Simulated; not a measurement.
# Mg2C2O6, r2SCAN: a self-consistent calculation at fixed positions

Program: an electronic-structure code (development build), plane waves with its own PAW datasets. The cell is a slab in vacuum. It was generated, and needn't be a real material.

## Input

Lengths are in Å, energies in eV and positions fractional. Keys for the starting density, mixing and convergence are left out.

```yaml
crystal:
  lattice:
    - [4.665061, 0.0, 0.0]
    - [0.496793, 7.440311, 0.0]
    - [0.0, 0.0, 15.054162]
  atoms:
    - { symbol: Mg, position: [0.774106, 0.781076, 0.086436] }
    - { symbol: Mg, position: [0.780285, 0.284687, 0.110726] }
    - { symbol: C, position: [0.257915, 0.540947, 0.080457] }
    - { symbol: C, position: [0.220724, 0.032073, 0.087527] }
    - { symbol: O, position: [0.507265, 0.534411, 0.086084] }
    - { symbol: O, position: [0.144023, 0.652879, 0.045545] }
    - { symbol: O, position: [0.118031, 0.442486, 0.139261] }
    - { symbol: O, position: [0.984131, 0.057366, 0.096384] }
    - { symbol: O, position: [0.418701, 0.939805, 0.144274] }
    - { symbol: O, position: [0.400672, 0.159141, 0.032862] }
kpoints:
  mp_grid: { grid: [4, 3, 1], shift: [0.5, 0.5, 0.0] }
magnetization:
  spin_polarized: false
scf:
  occupations: { method: fermi_dirac, width: 0.0952 }
  lower_state_search: "off"
hamiltonian:
  pseudopotentials: { kind: paw }
  xc: r2scan
basis:
  ecutwfc: 500
```

## Result

- Free energy: -7764.7502 eV per cell, -776.4750 eV per atom (its zero depends on the PAW datasets)
- Energy extrapolated to zero smearing: -7764.7502 eV per cell
- Valence electrons: 64
- k-points at the start of the run: 6
- Spin: not polarised

Electrons near each atom are the smooth valence density's integral over a sphere (radii in Å: Mg 1.40, C 1.06, O 0.95). The spheres may overlap, only waves up to 11 Å⁻¹ are summed, and the values aren't ionic charges.

| Atom | Electrons |
|---|---|
| Mg 1 | 8.86 |
| Mg 2 | 9.12 |
| C 3 | 7.27 |
| C 4 | 5.70 |
| O 5 | 6.22 |
| O 6 | 6.36 |
| O 7 | 5.93 |
| O 8 | 6.30 |
| O 9 | 5.80 |
| O 10 | 5.64 |

Long-wave Fourier components of the smooth valence density, as its integral over the cell times exp(-iG·r), in electrons:

| h k l | d, Å | Re | Im |
|---|---|---|---|
| 0 0 1 | 15.054 | 51.5 | -33.7 |
| 0 0 2 | 7.527 | 21.8 | -50.4 |
| 0 1 0 | 7.440 | -0.67 | -0.75 |
| 0 1 1 | 6.670 | -1.72 | 0.28 |
| 0 1 -1 | 6.670 | 0.27 | -0.34 |
| 0 1 2 | 5.292 | -1.50 | 2.44 |
| 0 1 -2 | 5.292 | 0.09 | 0.74 |
| 0 0 3 | 5.018 | -8.05 | -44.7 |
| 1 0 0 | 4.655 | 1.10 | -3.00 |
| 1 0 1 | 4.447 | 0.63 | -3.89 |
| 1 0 -1 | 4.447 | 0.75 | -1.11 |
| 0 1 3 | 4.160 | 0.75 | 4.24 |
| 0 1 -3 | 4.160 | -1.29 | 1.37 |
| 1 1 0 | 4.070 | -1.14 | 1.50 |

This state isn't known to be the ground state.
